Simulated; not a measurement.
# As2Mn2O7, PBE +U: a self-consistent calculation at fixed positions

Program: an electronic-structure code (development build), plane waves with its own PAW datasets. The cell is a slab in vacuum. It was generated, and needn't be a real material.

## Input

Lengths are in Å, energies in eV and positions fractional. Keys for the starting density, mixing and convergence are left out.

```yaml
crystal:
  lattice:
    - [5.470714, 0.0, 0.0]
    - [0.529084, -4.657036, 0.0]
    - [0.0, 0.0, 18.150725]
  atoms:
    - { symbol: As, position: [0.711818, 0.445808, 0.077036] }
    - { symbol: As, position: [0.04161, 0.746639, 0.211578] }
    - { symbol: Mn, position: [0.503145, 0.172776, 0.230932], spin: 4.5 }
    - { symbol: Mn, position: [0.248949, 0.039025, 0.05238], spin: -4.5 }
    - { symbol: O, position: [0.559634, 0.712051, 0.032571] }
    - { symbol: O, position: [0.171177, 0.465465, 0.257779] }
    - { symbol: O, position: [0.888844, 0.621073, 0.141581] }
    - { symbol: O, position: [0.504518, 0.309645, 0.120497] }
    - { symbol: O, position: [0.861397, 0.981657, 0.256296] }
    - { symbol: O, position: [0.246741, 0.915297, 0.165664] }
    - { symbol: O, position: [0.90206, 0.254036, 0.03551] }
kpoints:
  mp_grid: { grid: [4, 4, 1], shift: [0.0, 0.0, 0.0] }
magnetization:
  spin_polarized: true
scf:
  occupations: { method: cold, width: 0.1435 }
hamiltonian:
  pseudopotentials: { kind: paw }
  xc: pbe
  hubbard:
    projectors: all-electron-ortho-atomic
    sites: [{ species: Mn, l: d, u_eff: 2.09 }]
basis:
  ecutwfc: 420
```

## Result

- Free energy: -21474.5555 eV per cell, -1952.2323 eV per atom (its zero depends on the PAW datasets)
- Energy extrapolated to zero smearing: -21474.5555 eV per cell
- Valence electrons: 102
- k-points at the start of the run: 10
- Spin: collinear
- Total spin moment of the cell: about 0.0 μB

Electrons near each atom are the smooth valence density's integral over a sphere (radii in Å: As 1.40, Mn 1.40, O 0.95). The spheres may overlap, only waves up to 11 Å⁻¹ are summed, and the values aren't ionic charges. The spin moments are the program's own, from other spheres that don't overlap.

| Atom | Electrons | Spin moment, μB |
|---|---|---|
| As 1 | 18.08 | 0.00 |
| As 2 | 17.40 | 0.00 |
| Mn 3 | 13.82 | 4.13 |
| Mn 4 | 13.80 | -4.09 |
| O 5 | 5.82 | -0.01 |
| O 6 | 5.77 | 0.01 |
| O 7 | 5.95 | 0.00 |
| O 8 | 5.94 | 0.01 |
| O 9 | 5.84 | 0.01 |
| O 10 | 5.82 | -0.01 |
| O 11 | 6.04 | -0.01 |

Long-wave Fourier components of the smooth valence density, as its integral over the cell times exp(-iG·r), in electrons:

| h k l | d, Å | Re | Im |
|---|---|---|---|
| 0 0 1 | 18.151 | 54.5 | -69.0 |
| 0 0 2 | 9.075 | -11.8 | -50.6 |
| 0 0 3 | 6.050 | -8.28 | -4.44 |
| 1 0 0 | 5.436 | 0.94 | -0.74 |
| 1 0 1 | 5.207 | -6.43 | -0.79 |
| 1 0 -1 | 5.207 | -0.65 | 6.40 |
| 1 0 2 | 4.663 | -6.24 | 8.66 |
| 1 0 -2 | 4.663 | -9.62 | 4.89 |
| 0 1 0 | 4.657 | 3.51 | -5.06 |
| 0 0 4 | 4.538 | 21.0 | -11.4 |
| 0 1 1 | 4.511 | -1.83 | -8.18 |
| 0 1 -1 | 4.511 | -0.09 | -1.24 |
| 0 1 2 | 4.143 | -6.42 | -3.47 |
| 0 1 -2 | 4.143 | -3.82 | -8.93 |

This state isn't known to be the ground state.
